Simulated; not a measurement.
# Cu2F8Na4, a composed functional: a self-consistent calculation at fixed positions

Program: an electronic-structure code (development build), plane waves with its own PAW datasets. The cell matches entry 7222943 of the Crystallography Open Database, at 1.040 times its volume per atom.

## Input

Lengths are in Å, energies in eV and positions fractional. Keys for the starting density, mixing and convergence are left out.

```yaml
crystal:
  lattice:
    - [3.310408, 0.0, 0.0]
    - [0.0, 9.4944974, 0.0]
    - [-0.24704946, 0.0, 5.68119515]
  atoms:
    - { symbol: Cu, position: [0.0, 0.0, 0.0] }
    - { symbol: Cu, position: [0.0, 0.5, 0.5] }
    - { symbol: F, position: [0.5671, 0.45, 0.268] }
    - { symbol: F, position: [0.4329, 0.95, 0.232] }
    - { symbol: F, position: [0.4329, 0.55, 0.732] }
    - { symbol: F, position: [0.5671, 0.05, 0.768] }
    - { symbol: Na, position: [0.5137, 0.1825, 0.423] }
    - { symbol: Na, position: [0.4863, 0.6825, 0.077] }
    - { symbol: Na, position: [0.4863, 0.8175, 0.577] }
    - { symbol: Na, position: [0.5137, 0.3175, 0.923] }
    - { symbol: F, position: [0.0073, 0.1881, 0.1283] }
    - { symbol: F, position: [0.9927, 0.6881, 0.3717] }
    - { symbol: F, position: [0.9927, 0.8119, 0.8717] }
    - { symbol: F, position: [0.0073, 0.3119, 0.6283] }
kpoints:
  mp_grid: { grid: [5, 2, 3], shift: [0.5, 0.5, 0.5] }
magnetization:
  spin_polarized: false
scf:
  occupations: { method: fermi_dirac }
  lower_state_search: "off"
hamiltonian:
  pseudopotentials: { kind: paw }
  xc: { exchange: { slater: 0.38, pbe: 0.62 }, correlation: lyp }
basis:
  ecutwfc: 420
```

## Result

- Free energy: -25487.4529 eV per cell, -1820.5324 eV per atom (its zero depends on the PAW datasets)
- Energy extrapolated to zero smearing: -25487.3096 eV per cell
- Valence electrons: 130
- k-points at the start of the run: 8
- Spin: not polarised

Electrons near each atom are the smooth valence density's integral over a sphere (radii in Å: Cu 1.40, F 0.96, Na 1.40). The spheres may overlap, only waves up to 11 Å⁻¹ are summed, and the values aren't ionic charges.

| Atom | Electrons |
|---|---|
| Cu 1 | 18.82 |
| Cu 2 | 18.82 |
| F 3 | 6.66 |
| F 4 | 6.66 |
| F 5 | 6.66 |
| F 6 | 6.66 |
| Na 7 | 8.34 |
| Na 8 | 8.34 |
| Na 9 | 8.34 |
| Na 10 | 8.34 |
| F 11 | 6.69 |
| F 12 | 6.69 |
| F 13 | 6.69 |
| F 14 | 6.69 |

Long-wave Fourier components of the smooth valence density, as its integral over the cell times exp(-iG·r), in electrons:

| h k l | d, Å | Re | Im |
|---|---|---|---|
| 0 1 1 | 4.875 | 31.8 | 0.00 |
| 0 1 -1 | 4.875 | 31.8 | 0.00 |
| 0 2 0 | 4.747 | 15.4 | 0.00 |
| 0 2 1 | 3.643 | -8.08 | 0.00 |
| 0 2 -1 | 3.643 | 8.08 | 0.00 |
| 1 0 0 | 3.307 | 4.32 | 0.00 |
| 1 1 0 | 3.123 | 4.02 | 0.00 |
| 1 -1 0 | 3.123 | -4.02 | 0.00 |
| 0 0 2 | 2.841 | 21.1 | 0.00 |
| 1 1 -1 | 2.786 | 48.7 | 0.00 |
| 1 -1 -1 | 2.786 | 48.7 | 0.00 |
| 0 3 1 | 2.765 | 37.6 | 0.00 |
| 0 3 -1 | 2.765 | 37.6 | 0.00 |
| 0 1 2 | 2.721 | 1.45 | 0.00 |

This state isn't known to be the ground state.
